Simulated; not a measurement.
# Pb3O8V2, PBE +U: a self-consistent calculation at fixed positions

Program: an electronic-structure code (development build), plane waves with its own PAW datasets. The cell matches entry 1534194 of the Crystallography Open Database, at 1.000 times its volume per atom.

## Input

Lengths are in Å, energies in eV and positions fractional. Keys for the starting density, mixing and convergence are left out.

```yaml
crystal:
  lattice:
    - [7.65, 0.0, 0.0]
    - [5.31125, 5.50573, 0.0]
    - [5.31125, 2.25613, 5.02224]
  atoms:
    - { symbol: Pb, position: [0.0, 0.0, 0.0] }
    - { symbol: O, position: [0.335, 0.335, 0.335] }
    - { symbol: O, position: [0.665, 0.665, 0.665] }
    - { symbol: O, position: [0.282, 0.282, 0.75] }
    - { symbol: O, position: [0.75, 0.282, 0.282] }
    - { symbol: O, position: [0.282, 0.75, 0.282] }
    - { symbol: O, position: [0.718, 0.718, 0.25] }
    - { symbol: O, position: [0.718, 0.25, 0.718] }
    - { symbol: O, position: [0.25, 0.718, 0.718] }
    - { symbol: Pb, position: [0.208, 0.208, 0.208] }
    - { symbol: Pb, position: [0.792, 0.792, 0.792] }
    - { symbol: V, position: [0.412, 0.412, 0.412], spin: 2.0 }
    - { symbol: V, position: [0.588, 0.588, 0.588], spin: 2.0 }
kpoints:
  mp_grid: { grid: [4, 4, 4], shift: [0.0, 0.0, 0.0] }
magnetization:
  spin_polarized: true
scf:
  occupations: { method: cold, width: 0.0275 }
hamiltonian:
  pseudopotentials: { kind: paw }
  xc: pbe
  hubbard:
    projectors: all-electron-ortho-atomic
    sites: [{ species: V, l: d, u_eff: 6.14 }]
basis:
  ecutwfc: 420
```

## Result

- Free energy: -46073.0949 eV per cell, -3544.0842 eV per atom (its zero depends on the PAW datasets)
- Energy extrapolated to zero smearing: -46073.0949 eV per cell
- Valence electrons: 116
- k-points at the start of the run: 13
- Spin: collinear, with every site's spin moment under 0.01 μB

Electrons near each atom are the smooth valence density's integral over a sphere (radii in Å: Pb 1.40, O 0.95, V 1.40). The spheres may overlap, only waves up to 11 Å⁻¹ are summed, and the values aren't ionic charges.

| Atom | Electrons |
|---|---|
| Pb 1 | 11.62 |
| O 2 | 5.83 |
| O 3 | 5.83 |
| O 4 | 5.69 |
| O 5 | 5.69 |
| O 6 | 5.69 |
| O 7 | 5.69 |
| O 8 | 5.69 |
| O 9 | 5.69 |
| Pb 10 | 11.65 |
| Pb 11 | 11.65 |
| V 12 | 15.46 |
| V 13 | 15.46 |

Long-wave Fourier components of the smooth valence density, as its integral over the cell times exp(-iG·r), in electrons:

| h k l | d, Å | Re | Im |
|---|---|---|---|
| 1 1 1 | 6.826 | -5.10 | 0.00 |
| 0 0 1 | 5.022 | -11.8 | 0.00 |
| 1 0 0 | 5.022 | -11.8 | 0.00 |
| 0 1 0 | 5.022 | -11.8 | 0.00 |
| 0 1 1 | 4.622 | 7.83 | 0.00 |
| 1 0 1 | 4.622 | 7.83 | 0.00 |
| 1 1 0 | 4.622 | 7.83 | 0.00 |
| 1 1 2 | 3.641 | -6.28 | 0.00 |
| 1 2 1 | 3.641 | -6.28 | 0.00 |
| 2 1 1 | 3.641 | -6.28 | 0.00 |
| 2 2 2 | 3.413 | -19.4 | 0.00 |
| 1 2 2 | 3.213 | 30.8 | 0.00 |
| 2 1 2 | 3.213 | 30.8 | 0.00 |
| 2 2 1 | 3.213 | 30.8 | 0.00 |

This state isn't known to be the ground state.
